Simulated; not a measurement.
# Au2Si2Cl, a composed functional: a self-consistent calculation at fixed positions

Program: an electronic-structure code (development build), plane waves with its own PAW datasets. The cell is a known structure type with other elements put in, at an estimated volume. It was generated, and needn't be a real material.

## Input

Lengths are in Å, energies in eV and positions fractional. Keys for the starting density, mixing and convergence are left out.

```yaml
crystal:
  lattice:
    - [0.0, 4.318425, 0.0]
    - [4.318425, 0.0, 0.0]
    - [2.159213, 2.159213, -5.111035]
  atoms:
    - { symbol: Au, position: [0.75, 0.25, 0.5] }
    - { symbol: Au, position: [0.25, 0.75, 0.5] }
    - { symbol: Si, position: [0.39, 0.39, 0.22] }
    - { symbol: Si, position: [0.61, 0.61, 0.78] }
    - { symbol: Cl, position: [0.0, 0.0, 0.0] }
kpoints:
  mp_grid: { grid: [5, 5, 4], shift: [0.0, 0.0, 0.5] }
magnetization:
  spin_polarized: false
scf:
  occupations: { method: methfessel_paxton, width: 0.0415 }
  lower_state_search: "off"
hamiltonian:
  pseudopotentials: { kind: paw }
  xc: { exchange: r2scan, correlation: pbesol }
basis:
  ecutwfc: 500
```

## Result

- Free energy: -28722.8816 eV per cell, -5744.5763 eV per atom (its zero depends on the PAW datasets)
- Energy extrapolated to zero smearing: -28722.8815 eV per cell
- Valence electrons: 53
- k-points at the start of the run: 30
- Spin: not polarised

Electrons near each atom are the smooth valence density's integral over a sphere (radii in Å: Au 1.40, Si 1.40, Cl 1.28). The spheres may overlap, only waves up to 11 Å⁻¹ are summed, and the values aren't ionic charges.

| Atom | Electrons |
|---|---|
| Au 1 | 17.91 |
| Au 2 | 17.91 |
| Si 3 | 3.35 |
| Si 4 | 3.35 |
| Cl 5 | 6.18 |

Long-wave Fourier components of the smooth valence density, as its integral over the cell times exp(-iG·r), in electrons:

| h k l | d, Å | Re | Im |
|---|---|---|---|
| 0 0 1 | 5.111 | -25.3 | 0.00 |
| 0 1 0 | 3.978 | 1.96 | 0.00 |
| 0 1 1 | 3.978 | 1.97 | 0.00 |
| 1 0 1 | 3.978 | 1.97 | 0.00 |
| 1 0 0 | 3.978 | 1.96 | 0.00 |
| 1 1 1 | 3.054 | -17.9 | 0.00 |
| 1 -1 0 | 3.054 | -18.0 | 0.00 |
| 0 1 2 | 2.675 | 3.59 | 0.00 |
| 1 0 2 | 2.675 | 3.59 | 0.00 |
| 0 1 -1 | 2.675 | 3.59 | 0.00 |
| 1 0 -1 | 2.675 | 3.59 | 0.00 |
| 1 1 2 | 2.621 | 23.6 | 0.00 |
| 1 1 0 | 2.621 | 23.6 | 0.00 |
| 1 -1 1 | 2.621 | 23.6 | 0.00 |

This state isn't known to be the ground state.
